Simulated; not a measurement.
# NaBr, a composed functional: a self-consistent calculation at fixed positions

Program: an electronic-structure code (development build), plane waves with its own PAW datasets. The cell is disordered. It was generated, and needn't be a real material.

## Input

Lengths are in Å, energies in eV and positions fractional. Keys for the starting density, mixing and convergence are left out.

```yaml
crystal:
  lattice:
    - [4.294371, 0.511817, -0.151188]
    - [0.151279, 3.118423, -0.403535]
    - [0.281231, 0.850081, 4.087344]
  atoms:
    - { symbol: Na, position: [0.717249, 0.552307, 0.720362] }
    - { symbol: Br, position: [0.162338, 0.832029, 0.18282] }
kpoints:
  mp_grid: { grid: [4, 6, 4], shift: [0.5, 0.0, 0.5] }
magnetization:
  spin_polarized: false
scf:
  occupations: { method: fermi_dirac }
  lower_state_search: "off"
hamiltonian:
  pseudopotentials: { kind: paw }
  xc:
    exchange: { pbe: { weight: 1.0, kappa: 1.295, mu: 0.1763 } }
    correlation: lda
basis:
  ecutwfc: 420
```

## Result

- Free energy: -4299.2114 eV per cell, -2149.6057 eV per atom (its zero depends on the PAW datasets)
- Energy extrapolated to zero smearing: -4299.2114 eV per cell
- Valence electrons: 16
- k-points at the start of the run: 48
- Spin: not polarised

Electrons near each atom are the smooth valence density's integral over a sphere (radii in Å: Na 1.40, Br 1.40). The spheres may overlap, only waves up to 11 Å⁻¹ are summed, and the values aren't ionic charges.

| Atom | Electrons |
|---|---|
| Na 1 | 8.14 |
| Br 2 | 6.16 |

Long-wave Fourier components of the smooth valence density, as the integral over the cell of the density times exp(-iG·r), in electrons:

| h k l | d, Å | Re | Im |
|---|---|---|---|
| 1 0 0 | 4.261 | 0.99 | 3.23 |
| 0 0 1 | 4.167 | 0.55 | 3.01 |
| 0 1 0 | 3.095 | -4.86 | 4.92 |
| 1 0 1 | 3.047 | -7.84 | -5.00 |
| 1 0 -1 | 2.916 | 9.25 | 0.47 |
| 1 1 0 | 2.728 | 1.59 | -6.28 |
| 0 1 1 | 2.573 | 1.14 | -6.37 |
| 0 1 -1 | 2.404 | 2.00 | 6.59 |
| 1 1 1 | 2.384 | 6.72 | -1.06 |
| 1 -1 0 | 2.327 | 2.31 | -6.39 |
| 1 1 -1 | 2.193 | -5.00 | 2.82 |
| 2 0 0 | 2.130 | -5.57 | -3.13 |
| 0 0 2 | 2.083 | -5.72 | -2.68 |
| 1 -1 -1 | 2.058 | -4.62 | -2.57 |

This state isn't known to be the ground state.
